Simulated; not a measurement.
# Tl2ZrGeSe4, PBE: a self-consistent calculation at fixed positions

Program: an electronic-structure code (development build), plane waves with its own PAW datasets. The cell is a known structure type with other elements put in, then strained and with its atoms displaced. It was generated, and needn't be a real material.

## Input

Lengths are in Å, energies in eV and positions fractional. Keys for the starting density, mixing and convergence are left out.

```yaml
crystal:
  lattice:
    - [-3.933614, 3.966345, 3.299671]
    - [3.957333, -3.958552, 3.318881]
    - [4.024509, 4.049446, -3.290271]
  atoms:
    - { symbol: Tl, position: [0.506014, 0.027604, 0.513005] }
    - { symbol: Tl, position: [0.976619, 0.500063, 0.502812] }
    - { symbol: Zr, position: [0.477255, 0.500475, 0.97706] }
    - { symbol: Ge, position: [0.975399, 0.956444, 0.992173] }
    - { symbol: Se, position: [0.363722, 0.39208, 0.327193] }
    - { symbol: Se, position: [0.583268, 0.935142, 0.999173] }
    - { symbol: Se, position: [0.038517, 0.058178, 0.643126] }
    - { symbol: Se, position: [0.900736, 0.594589, 0.982196] }
kpoints:
  mp_grid: { grid: [4, 4, 3], shift: [0.5, 0.5, 0.0] }
magnetization:
  spin_polarized: false
scf:
  occupations: { method: gaussian, width: 0.061 }
  lower_state_search: "off"
hamiltonian:
  pseudopotentials: { kind: paw }
  xc: pbe
basis:
  ecutwfc: 420
```

## Result

- Free energy: -53246.6901 eV per cell, -6655.8363 eV per atom (its zero depends on the PAW datasets)
- Energy extrapolated to zero smearing: -53246.6862 eV per cell
- Valence electrons: 116
- k-points at the start of the run: 24
- Spin: not polarised

Electrons near each atom are the smooth valence density's integral over a sphere (radii in Å: Tl 1.40, Zr 1.40, Ge 1.40, Se 1.40). The spheres may overlap, only waves up to 11 Å⁻¹ are summed, and the values aren't ionic charges.

| Atom | Electrons |
|---|---|
| Tl 1 | 11.17 |
| Tl 2 | 11.17 |
| Zr 3 | 10.08 |
| Ge 4 | 13.19 |
| Se 5 | 14.99 |
| Se 6 | 15.07 |
| Se 7 | 15.00 |
| Se 8 | 15.33 |

Long-wave Fourier components of the smooth valence density, as its integral over the cell times exp(-iG·r), in electrons:

| h k l | d, Å | Re | Im |
|---|---|---|---|
| 0 0 1 | 5.720 | 13.3 | 3.23 |
| 1 -1 0 | 5.592 | 15.3 | -0.68 |
| 0 1 0 | 5.112 | 5.77 | 1.09 |
| 1 0 0 | 5.109 | 6.39 | 3.62 |
| 0 1 -1 | 5.098 | 5.81 | 6.90 |
| 1 0 -1 | 5.077 | 5.64 | 2.18 |
| 1 -1 1 | 4.007 | 12.5 | -2.27 |
| 1 -1 -1 | 3.990 | 8.34 | -0.41 |
| 1 1 -1 | 3.309 | -13.7 | -2.07 |
| 1 0 1 | 3.179 | -6.54 | 32.5 |
| 0 1 1 | 3.175 | -1.82 | 35.7 |
| 0 1 -2 | 3.165 | 7.13 | 38.3 |
| 1 0 -2 | 3.156 | 1.67 | 34.2 |
| 1 -2 1 | 3.129 | -4.24 | 27.7 |

This state isn't known to be the ground state.
